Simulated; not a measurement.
# SrTl3, PBEsol: a self-consistent calculation at fixed positions

Program: an electronic-structure code (development build), plane waves with its own PAW datasets. The cell is a known structure type with other elements put in, then strained and with its atoms displaced. It was generated, and needn't be a real material.

## Input

Lengths are in Å, energies in eV and positions fractional. Keys for the starting density, mixing and convergence are left out.

```yaml
crystal:
  lattice:
    - [5.021372, 0.081701, -0.069128]
    - [0.081701, 4.896785, 0.022212]
    - [-0.069128, 0.022212, 4.830317]
  atoms:
    - { symbol: Sr, position: [0.985928, 0.945953, 0.938565] }
    - { symbol: Tl, position: [0.038678, 0.485496, 0.462216] }
    - { symbol: Tl, position: [0.552864, 0.016727, 0.456811] }
    - { symbol: Tl, position: [0.476474, 0.479823, 0.018766] }
kpoints:
  mp_grid: { grid: [4, 4, 4], shift: [0.5, 0.5, 0.0] }
magnetization:
  spin_polarized: false
scf:
  occupations: { method: gaussian, width: 0.0288 }
  lower_state_search: "off"
hamiltonian:
  pseudopotentials: { kind: paw }
  xc: pbesol
basis:
  ecutwfc: 420
```

## Result

- Free energy: -37380.0534 eV per cell, -9345.0134 eV per atom (its zero depends on the PAW datasets)
- Energy extrapolated to zero smearing: -37380.0513 eV per cell
- Valence electrons: 49
- k-points at the start of the run: 32
- Spin: not polarised

Electrons near each atom are the smooth valence density's integral over a sphere (radii in Å: Sr 1.40, Tl 1.40). The spheres may overlap, only waves up to 11 Å⁻¹ are summed, and the values aren't ionic charges.

| Atom | Electrons |
|---|---|
| Sr 1 | 8.07 |
| Tl 2 | 11.30 |
| Tl 3 | 11.30 |
| Tl 4 | 11.30 |

Long-wave Fourier components of the smooth valence density, as its integral over the cell times exp(-iG·r), in electrons:

| h k l | d, Å | Re | Im |
|---|---|---|---|
| 1 0 0 | 5.018 | -2.64 | 0.03 |
| 0 1 0 | 4.895 | -3.32 | -0.85 |
| 0 0 1 | 4.829 | -2.90 | -3.51 |
| 1 1 0 | 3.563 | -2.59 | 9.18 |
| 1 0 -1 | 3.530 | -3.10 | -4.56 |
| 0 1 1 | 3.454 | -4.27 | 4.69 |
| 1 -1 0 | 3.447 | -2.15 | 3.23 |
| 1 0 1 | 3.431 | -3.19 | 1.72 |
| 0 1 -1 | 3.421 | -1.89 | -0.40 |
| 1 1 -1 | 2.885 | 21.5 | -4.08 |
| 1 1 1 | 2.850 | 22.2 | 3.60 |
| 1 -1 -1 | 2.841 | 20.9 | -8.21 |
| 1 -1 1 | 2.771 | 22.8 | -0.39 |
| 2 0 0 | 2.509 | 18.0 | -3.74 |

This state isn't known to be the ground state.
